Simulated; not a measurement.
# B4Au2, PBE: a self-consistent calculation at fixed positions

Program: an electronic-structure code (development build), plane waves with its own PAW datasets. The cell is strained, with displaced atoms. It was generated, and needn't be a real material.

## Input

Lengths are in Å, energies in eV and positions fractional. Keys for the starting density, mixing and convergence are left out.

```yaml
crystal:
  lattice:
    - [4.531285, 2.626707, -0.101161]
    - [-1.569452, 2.728939, -0.102901]
    - [0.000975, -0.132636, 3.597659]
  atoms:
    - { symbol: B, position: [0.150036, 0.508676, 0.498868] }
    - { symbol: B, position: [0.667956, 0.003809, 0.494794] }
    - { symbol: B, position: [0.326418, 0.008353, 0.502261] }
    - { symbol: B, position: [0.840717, 0.500932, 0.507151] }
    - { symbol: Au, position: [0.992592, 0.998238, 0.006764] }
    - { symbol: Au, position: [0.494519, 0.493494, 0.00891] }
kpoints:
  mp_grid: { grid: [4, 6, 5], shift: [0.0, 0.5, 0.0] }
magnetization:
  spin_polarized: false
scf:
  occupations: { method: cold, width: 0.0259 }
  lower_state_search: "off"
hamiltonian:
  pseudopotentials: { kind: paw }
  xc: pbe
basis:
  ecutwfc: 420
```

## Result

- Free energy: -26917.3016 eV per cell, -4486.2169 eV per atom (its zero depends on the PAW datasets)
- Energy extrapolated to zero smearing: -26917.3014 eV per cell
- Valence electrons: 50
- k-points at the start of the run: 60
- Spin: not polarised

Electrons near each atom are the smooth valence density's integral over a sphere (radii in Å: B 1.15, Au 1.40). The spheres may overlap, only waves up to 11 Å⁻¹ are summed, and the values aren't ionic charges.

| Atom | Electrons |
|---|---|
| B 1 | 3.26 |
| B 2 | 3.12 |
| B 3 | 3.09 |
| B 4 | 3.29 |
| Au 5 | 18.03 |
| Au 6 | 17.98 |

Long-wave Fourier components of the smooth valence density, as its integral over the cell times exp(-iG·r), in electrons:

| h k l | d, Å | Re | Im |
|---|---|---|---|
| 1 0 0 | 5.235 | 0.40 | 0.23 |
| 0 0 1 | 3.590 | 19.6 | -1.27 |
| 0 1 0 | 3.143 | -0.05 | -0.39 |
| 1 0 -1 | 3.014 | -0.28 | -0.09 |
| 1 0 1 | 2.910 | -0.27 | 0.30 |
| 1 1 0 | 2.697 | 18.7 | 1.43 |
| 1 -1 0 | 2.693 | 18.6 | 0.16 |
| 2 0 0 | 2.617 | 18.5 | 1.58 |
| 0 1 -1 | 2.444 | 0.07 | -0.34 |
| 0 1 1 | 2.293 | 0.05 | -0.17 |
| 1 1 -1 | 2.238 | 18.2 | 1.95 |
| 1 -1 1 | 2.192 | 17.9 | -0.50 |
| 2 0 -1 | 2.154 | 16.9 | 2.13 |
| 1 -1 -1 | 2.118 | 16.8 | 1.07 |

This state isn't known to be the ground state.
